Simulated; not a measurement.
# Ge2SmPt2, PBE: a self-consistent calculation at fixed positions

Program: an electronic-structure code (development build), plane waves with its own PAW datasets. The cell is a known structure type with other elements put in, then strained and with its atoms displaced. It was generated, and needn't be a real material.

## Input

Lengths are in Å, energies in eV and positions fractional. Keys for the starting density, mixing and convergence are left out.

```yaml
crystal:
  lattice:
    - [0.00454, 4.029397, -0.018063]
    - [4.130058, 0.00454, -0.000426]
    - [2.067845, 2.040127, -5.303387]
  atoms:
    - { symbol: Ge, position: [0.441306, 0.3316, 0.221601] }
    - { symbol: Ge, position: [0.566572, 0.612837, 0.755875] }
    - { symbol: Sm, position: [0.983757, 0.960328, 0.000726] }
    - { symbol: Pt, position: [0.80131, 0.215439, 0.544229] }
    - { symbol: Pt, position: [0.190933, 0.729833, 0.509743] }
kpoints:
  mp_grid: { grid: [5, 5, 4], shift: [0.0, 0.0, 0.0] }
magnetization:
  spin_polarized: false
scf:
  occupations: { method: fermi_dirac }
  lower_state_search: "off"
hamiltonian:
  pseudopotentials: { kind: paw }
  xc: pbe
basis:
  ecutwfc: 420
```

## Result

- Free energy: -41878.8264 eV per cell, -8375.7653 eV per atom (its zero depends on the PAW datasets)
- Energy extrapolated to zero smearing: -41878.4304 eV per cell
- Valence electrons: 80
- k-points at the start of the run: 51
- Spin: not polarised

Electrons near each atom are the smooth valence density's integral over a sphere (radii in Å: Ge 1.40, Sm 1.40, Pt 1.40). The spheres may overlap, only waves up to 11 Å⁻¹ are summed, and the values aren't ionic charges.

| Atom | Electrons |
|---|---|
| Ge 1 | 13.25 |
| Ge 2 | 13.67 |
| Sm 3 | 13.78 |
| Pt 4 | 17.34 |
| Pt 5 | 17.33 |

Long-wave Fourier components of the smooth valence density, as its integral over the cell times exp(-iG·r), in electrons:

| h k l | d, Å | Re | Im |
|---|---|---|---|
| 0 0 1 | 5.294 | -14.3 | 5.22 |
| 0 1 1 | 3.848 | -5.77 | -1.83 |
| 0 1 0 | 3.847 | -2.16 | 0.41 |
| 1 0 1 | 3.777 | -11.2 | 2.23 |
| 1 0 0 | 3.755 | -0.80 | 1.79 |
| 1 1 1 | 2.887 | 6.71 | 6.39 |
| 1 -1 0 | 2.881 | 5.37 | -1.68 |
| 0 1 2 | 2.683 | 11.9 | 4.94 |
| 0 1 -1 | 2.683 | 17.2 | 2.22 |
| 1 0 2 | 2.667 | 32.0 | -0.76 |
| 0 0 2 | 2.647 | 7.69 | -8.81 |
| 1 0 -1 | 2.643 | 8.07 | -0.55 |
| 1 1 2 | 2.542 | 21.0 | -0.24 |
| 1 -1 1 | 2.537 | 15.7 | -5.19 |

This state isn't known to be the ground state.
